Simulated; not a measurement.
# Mn2Cs2C6N6, PBE: a self-consistent calculation at fixed positions

Program: an electronic-structure code (development build), plane waves with its own PAW datasets. The cell matches entry 4314775 of the Crystallography Open Database, at 1.012 times its volume per atom.

## Input

Lengths are in Å, energies in eV and positions fractional. Keys for the starting density, mixing and convergence are left out.

```yaml
crystal:
  lattice:
    - [0.0, 5.323623, 5.323623]
    - [5.323623, 0.0, 5.323623]
    - [5.323623, 5.323623, 0.0]
  atoms:
    - { symbol: Mn, position: [0.0, 0.0, 0.0] }
    - { symbol: Mn, position: [0.5, 0.5, 0.5] }
    - { symbol: Cs, position: [0.25, 0.25, 0.25] }
    - { symbol: Cs, position: [0.75, 0.75, 0.75] }
    - { symbol: C, position: [0.68214, 0.31786, 0.31786] }
    - { symbol: C, position: [0.31786, 0.68214, 0.31786] }
    - { symbol: C, position: [0.31786, 0.68214, 0.68214] }
    - { symbol: C, position: [0.68214, 0.31786, 0.68214] }
    - { symbol: C, position: [0.31786, 0.31786, 0.68214] }
    - { symbol: C, position: [0.68214, 0.68214, 0.31786] }
    - { symbol: "N", position: [0.79359, 0.20641, 0.20641] }
    - { symbol: "N", position: [0.20641, 0.79359, 0.20641] }
    - { symbol: "N", position: [0.20641, 0.79359, 0.79359] }
    - { symbol: "N", position: [0.79359, 0.20641, 0.79359] }
    - { symbol: "N", position: [0.20641, 0.20641, 0.79359] }
    - { symbol: "N", position: [0.79359, 0.79359, 0.20641] }
kpoints:
  mp_grid: { grid: [3, 3, 3], shift: [0.0, 0.0, 0.0] }
magnetization:
  spin_polarized: false
scf:
  occupations: { method: fermi_dirac }
  lower_state_search: "off"
hamiltonian:
  pseudopotentials: { kind: paw }
  xc: pbe
basis:
  ecutwfc: 420
```

## Result

- Free energy: -22949.4050 eV per cell, -1434.3378 eV per atom (its zero depends on the PAW datasets)
- Energy extrapolated to zero smearing: -22949.2330 eV per cell
- Valence electrons: 102
- k-points at the start of the run: 4
- Spin: not polarised

Electrons near each atom are the smooth valence density's integral over a sphere (radii in Å: Mn 1.40, Cs 1.40, C 1.06, N 1.02). The spheres may overlap, only waves up to 11 Å⁻¹ are summed, and the values aren't ionic charges.

| Atom | Electrons |
|---|---|
| Mn 1 | 14.21 |
| Mn 2 | 16.03 |
| Cs 3 | 6.67 |
| Cs 4 | 6.67 |
| C 5 | 4.56 |
| C 6 | 4.56 |
| C 7 | 4.56 |
| C 8 | 4.56 |
| C 9 | 4.56 |
| C 10 | 4.56 |
| N 11 | 5.27 |
| N 12 | 5.27 |
| N 13 | 5.27 |
| N 14 | 5.27 |
| N 15 | 5.27 |
| N 16 | 5.27 |

Long-wave Fourier components of the smooth valence density, as its integral over the cell times exp(-iG·r), in electrons:

| h k l | d, Å | Re | Im |
|---|---|---|---|
| 0 0 1 | 6.147 | -1.35 | 0.00 |
| 0 1 0 | 6.147 | -1.35 | 0.00 |
| 1 0 0 | 6.147 | -1.35 | 0.00 |
| 1 1 1 | 6.147 | -1.35 | 0.00 |
| 0 1 1 | 5.324 | 33.4 | 0.00 |
| 1 0 1 | 5.324 | 33.4 | 0.00 |
| 1 1 0 | 5.324 | 33.4 | 0.00 |
| 0 1 -1 | 3.764 | 24.7 | 0.00 |
| 1 0 -1 | 3.764 | 24.7 | 0.00 |
| 1 1 2 | 3.764 | 24.7 | 0.00 |
| 1 2 1 | 3.764 | 24.7 | 0.00 |
| 1 -1 0 | 3.764 | 24.7 | 0.00 |
| 2 1 1 | 3.764 | 24.7 | 0.00 |
| 0 1 2 | 3.210 | -0.96 | 0.00 |

This state isn't known to be the ground state.
